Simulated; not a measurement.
# Y2F2O2, r2SCAN: a self-consistent calculation at fixed positions

Program: an electronic-structure code (development build), plane waves with its own PAW datasets. The cell matches entry 2106385 of the Crystallography Open Database, at 1.033 times its volume per atom.

## Input

Lengths are in Å, energies in eV and positions fractional. Keys for the starting density, mixing and convergence are left out.

```yaml
crystal:
  lattice:
    - [3.838042, 0.0, 0.0]
    - [-1.919021, 3.323843, 0.0]
    - [-1.919021, 1.107948, 6.364731]
  atoms:
    - { symbol: "Y", position: [0.2412, 0.7588, 0.7236] }
    - { symbol: "Y", position: [0.7588, 0.2412, 0.2764] }
    - { symbol: F, position: [0.372, 0.628, 0.116] }
    - { symbol: F, position: [0.628, 0.372, 0.884] }
    - { symbol: O, position: [0.117, 0.883, 0.351] }
    - { symbol: O, position: [0.883, 0.117, 0.649] }
kpoints:
  mp_grid: { grid: [6, 6, 3], shift: [0.0, 0.0, 0.5] }
magnetization:
  spin_polarized: false
scf:
  occupations: { method: fermi_dirac }
  lower_state_search: "off"
hamiltonian:
  pseudopotentials: { kind: paw }
  xc: r2scan
basis:
  ecutwfc: 500
```

## Result

- Free energy: -10490.2882 eV per cell, -1748.3814 eV per atom (its zero depends on the PAW datasets)
- Energy extrapolated to zero smearing: -10490.2882 eV per cell
- Valence electrons: 48
- k-points at the start of the run: 34
- Spin: not polarised

Electrons near each atom are the smooth valence density's integral over a sphere (radii in Å: Y 1.40, F 0.96, O 0.95). The spheres may overlap, only waves up to 11 Å⁻¹ are summed, and the values aren't ionic charges.

| Atom | Electrons |
|---|---|
| Y 1 | 8.87 |
| Y 2 | 8.87 |
| F 3 | 6.77 |
| F 4 | 6.77 |
| O 5 | 5.77 |
| O 6 | 5.77 |

Long-wave Fourier components of the smooth valence density, as its integral over the cell times exp(-iG·r), in electrons:

| h k l | d, Å | Re | Im |
|---|---|---|---|
| 0 0 1 | 6.365 | 0.20 | 0.00 |
| 0 1 0 | 3.275 | -0.09 | 0.00 |
| 1 0 0 | 3.275 | -0.09 | 0.00 |
| 1 -1 -1 | 3.275 | -0.09 | 0.00 |
| 0 0 2 | 3.182 | -12.2 | 0.00 |
| 1 0 -1 | 3.139 | -10.5 | 0.00 |
| 0 1 1 | 3.139 | -10.5 | 0.00 |
| 1 -1 0 | 3.139 | -10.5 | 0.00 |
| 1 0 1 | 2.728 | -9.79 | 0.00 |
| 0 1 -1 | 2.728 | -9.79 | 0.00 |
| 1 -1 -2 | 2.728 | -9.79 | 0.00 |
| 0 1 2 | 2.507 | 1.74 | 0.00 |
| 1 0 -2 | 2.507 | 1.74 | 0.00 |
| 1 -1 1 | 2.507 | 1.74 | 0.00 |

This state isn't known to be the ground state.
